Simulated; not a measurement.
# Li3Bi2Sm, r2SCAN: a self-consistent calculation at fixed positions

Program: an electronic-structure code (development build), plane waves with its own PAW datasets. The cell is a crystal's, with a point defect. It was generated, and needn't be a real material.

## Input

Lengths are in Å, energies in eV and positions fractional. Keys for the starting density, mixing and convergence are left out.

```yaml
crystal:
  lattice:
    - [2.323474, 4.101997, 0.016149]
    - [-2.380354, 4.134837, 0.013697]
    - [0.00389, 0.027343, 7.432064]
  atoms:
    - { symbol: Li, position: [0.292418, 0.338224, 0.608899] }
    - { symbol: Li, position: [0.651689, 0.766969, 0.365538] }
    - { symbol: Li, position: [0.015849, 0.985013, 0.467226] }
    - { symbol: Bi, position: [0.027599, 0.999478, 0.947958] }
    - { symbol: Bi, position: [0.354396, 0.285903, 0.241614] }
    - { symbol: Sm, position: [0.73235, 0.627917, 0.768467] }
kpoints:
  mp_grid: { grid: [5, 5, 3], shift: [0.0, 0.0, 0.5] }
magnetization:
  spin_polarized: false
scf:
  occupations: { method: fermi_dirac, width: 0.0768 }
  lower_state_search: standard
hamiltonian:
  pseudopotentials: { kind: paw }
  xc: r2scan
basis:
  ecutwfc: 500
```

## Result

- Free energy: -33690.5650 eV per cell, -5615.0942 eV per atom (its zero depends on the PAW datasets)
- Energy extrapolated to zero smearing: -33690.4930 eV per cell
- Valence electrons: 55
- k-points at the start of the run: 38
- Spin: not polarised

Electrons near each atom are the smooth valence density's integral over a sphere (radii in Å: Li 1.40, Bi 1.40, Sm 1.40). The spheres may overlap, only waves up to 11 Å⁻¹ are summed, and the values aren't ionic charges.

| Atom | Electrons |
|---|---|
| Li 1 | 2.78 |
| Li 2 | 2.94 |
| Li 3 | 2.61 |
| Bi 4 | 13.00 |
| Bi 5 | 12.90 |
| Sm 6 | 13.79 |

Long-wave Fourier components of the smooth valence density, as its integral over the cell times exp(-iG·r), in electrons:

| h k l | d, Å | Re | Im |
|---|---|---|---|
| 0 0 1 | 7.432 | 8.48 | 4.13 |
| 1 1 0 | 4.118 | -4.60 | -1.67 |
| 0 1 0 | 4.109 | 1.74 | -1.69 |
| 1 0 0 | 4.060 | 3.04 | 0.34 |
| 0 0 2 | 3.716 | -9.91 | 8.33 |
| 1 1 1 | 3.613 | 22.0 | 0.16 |
| 0 1 1 | 3.600 | -7.10 | -2.78 |
| 0 1 -1 | 3.592 | 20.4 | 3.23 |
| 1 1 -1 | 3.591 | -5.79 | -5.18 |
| 1 0 1 | 3.570 | -6.85 | 7.61 |
| 1 0 -1 | 3.556 | 21.9 | -7.88 |
| 1 1 2 | 2.769 | 21.6 | 3.86 |
| 0 1 2 | 2.760 | 8.77 | 5.95 |
| 0 1 -2 | 2.752 | 19.2 | -4.10 |

This state isn't known to be the ground state.
